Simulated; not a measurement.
# Mo2S4, PBEsol +U: a self-consistent calculation at fixed positions

Program: an electronic-structure code (development build), plane waves with its own PAW datasets. The cell is a known structure type with other elements put in, at an estimated volume. It was generated, and needn't be a real material.

## Input

Lengths are in Å, energies in eV and positions fractional. Keys for the starting density, mixing and convergence are left out.

```yaml
crystal:
  lattice:
    - [3.34161882, 0.0, 0.0]
    - [-1.67080992, 2.89392928, 0.0]
    - [0.0, 0.0, 12.19781721]
  atoms:
    - { symbol: Mo, position: [0.0, 0.0, 0.25], spin: 2, spin_axis: [0.91426, -0.01179, -0.40496] }
    - { symbol: Mo, position: [0.0, 0.0, 0.75], spin: 2, spin_axis: [-0.57622, 0.34559, 0.74063] }
    - { symbol: S, position: [0.33333, 0.66667, 0.1212] }
    - { symbol: S, position: [0.66666, 0.33333, 0.6212] }
    - { symbol: S, position: [0.33333, 0.66667, 0.3788] }
    - { symbol: S, position: [0.66667, 0.33334, 0.8788] }
kpoints:
  mp_grid: { grid: [6, 6, 2], shift: [0.0, 0.0, 0.0] }
magnetization:
  noncollinear: true
  spin_orbit: false
scf:
  occupations: { method: gaussian, width: 0.0443 }
hamiltonian:
  pseudopotentials: { kind: paw }
  xc: pbesol
  hubbard:
    projectors: all-electron-ortho-atomic
    sites: [{ species: Mo, l: d, u_eff: 0.55 }]
basis:
  ecutwfc: 420
```

## Result

- Free energy: -13338.1016 eV per cell, -2223.0169 eV per atom (its zero depends on the PAW datasets)
- Energy extrapolated to zero smearing: -13338.1016 eV per cell
- Valence electrons: 52
- k-points at the start of the run: 72
- Spin: spinor wavefunctions, with every site's spin moment under 0.01 μB

Electrons near each atom are the smooth valence density's integral over a sphere (radii in Å: Mo 1.40, S 1.32). The spheres may overlap, only waves up to 11 Å⁻¹ are summed, and the values aren't ionic charges.

| Atom | Electrons |
|---|---|
| Mo 1 | 12.62 |
| Mo 2 | 12.62 |
| S 3 | 5.31 |
| S 4 | 5.31 |
| S 5 | 5.31 |
| S 6 | 5.31 |

Eigenvalues of the Hubbard occupation matrices (spin and orbital together):

- Mo 1 4d: 0.47 0.47 0.47 0.47 0.52 0.52 0.52 0.52 0.58 0.58
- Mo 2 4d: 0.47 0.47 0.47 0.47 0.52 0.52 0.52 0.52 0.58 0.58

Long-wave Fourier components of the smooth valence density, as its integral over the cell times exp(-iG·r), in electrons:

| h k l | d, Å | Re | Im |
|---|---|---|---|
| 0 0 2 | 6.099 | -22.7 | 0.00 |
| 0 0 4 | 3.050 | 5.04 | 0.00 |
| 0 1 0 | 2.894 | 9.90 | 0.00 |
| 1 -1 0 | 2.894 | 9.90 | 0.00 |
| 1 0 0 | 2.894 | 9.90 | 0.00 |
| 0 1 1 | 2.816 | 5.52 | 0.00 |
| 0 1 -1 | 2.816 | -5.52 | 0.00 |
| 1 -1 1 | 2.816 | 5.52 | 0.00 |
| 1 -1 -1 | 2.816 | -5.52 | 0.00 |
| 1 0 1 | 2.816 | -5.52 | 0.00 |
| 1 0 -1 | 2.816 | 5.52 | 0.00 |
| 0 1 2 | 2.615 | -13.2 | 0.00 |
| 0 1 -2 | 2.615 | -13.2 | 0.00 |
| 1 -1 2 | 2.615 | -13.2 | 0.00 |

This state isn't known to be the ground state.
